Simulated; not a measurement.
# BaCl2, PBE: a self-consistent calculation at fixed positions

Program: an electronic-structure code (development build), plane waves with its own PAW datasets. The cell is disordered. It was generated, and needn't be a real material.

## Input

Lengths are in Å, energies in eV and positions fractional. Keys for the starting density, mixing and convergence are left out.

```yaml
crystal:
  lattice:
    - [4.768101, -0.616732, -0.414506]
    - [0.439328, 4.97686, -0.23693]
    - [0.734536, -0.193459, 4.06934]
  atoms:
    - { symbol: Ba, position: [0.464712, 0.979593, 0.244415] }
    - { symbol: Cl, position: [0.295631, 0.447054, 0.802743] }
    - { symbol: Cl, position: [0.907574, 0.714827, 0.658268] }
kpoints:
  mp_grid: { grid: [4, 4, 5], shift: [0.0, 0.0, 0.0] }
magnetization:
  spin_polarized: false
scf:
  occupations: { method: tetrahedron }
  lower_state_search: "off"
hamiltonian:
  pseudopotentials: { kind: paw }
  xc: pbe
basis:
  ecutwfc: 420
```

## Result

- Free energy: -8114.2470 eV per cell, -2704.7490 eV per atom (its zero depends on the PAW datasets)
- Valence electrons: 24
- k-points at the start of the run: 42
- Spin: not polarised

Electrons near each atom are the smooth valence density's integral over a sphere (radii in Å: Ba 1.40, Cl 1.28). The spheres may overlap, only waves up to 11 Å⁻¹ are summed, and the values aren't ionic charges.

| Atom | Electrons |
|---|---|
| Ba 1 | 7.29 |
| Cl 2 | 6.25 |
| Cl 3 | 6.24 |

Long-wave Fourier components of the smooth valence density, as the integral over the cell of the density times exp(-iG·r), in electrons:

| h k l | d, Å | Re | Im |
|---|---|---|---|
| 0 1 0 | 4.985 | -0.26 | 4.45 |
| 1 0 0 | 4.801 | -2.98 | -3.56 |
| 0 0 1 | 4.109 | -0.91 | 3.64 |
| 1 -1 0 | 3.509 | -0.16 | -0.97 |
| 1 1 0 | 3.409 | -7.21 | 5.68 |
| 0 1 -1 | 3.293 | 0.77 | 5.61 |
| 1 0 1 | 3.278 | -1.51 | 3.06 |
| 0 1 1 | 3.061 | -1.95 | -9.73 |
| 1 0 -1 | 2.986 | -2.83 | -7.02 |
| 1 -1 1 | 2.844 | -0.40 | 8.50 |
| 1 1 1 | 2.645 | -4.28 | 0.54 |
| 1 1 -1 | 2.603 | 6.04 | -0.88 |
| 1 -1 -1 | 2.522 | 0.09 | -2.65 |
| 0 2 0 | 2.492 | 1.84 | 1.21 |

This state isn't known to be the ground state.
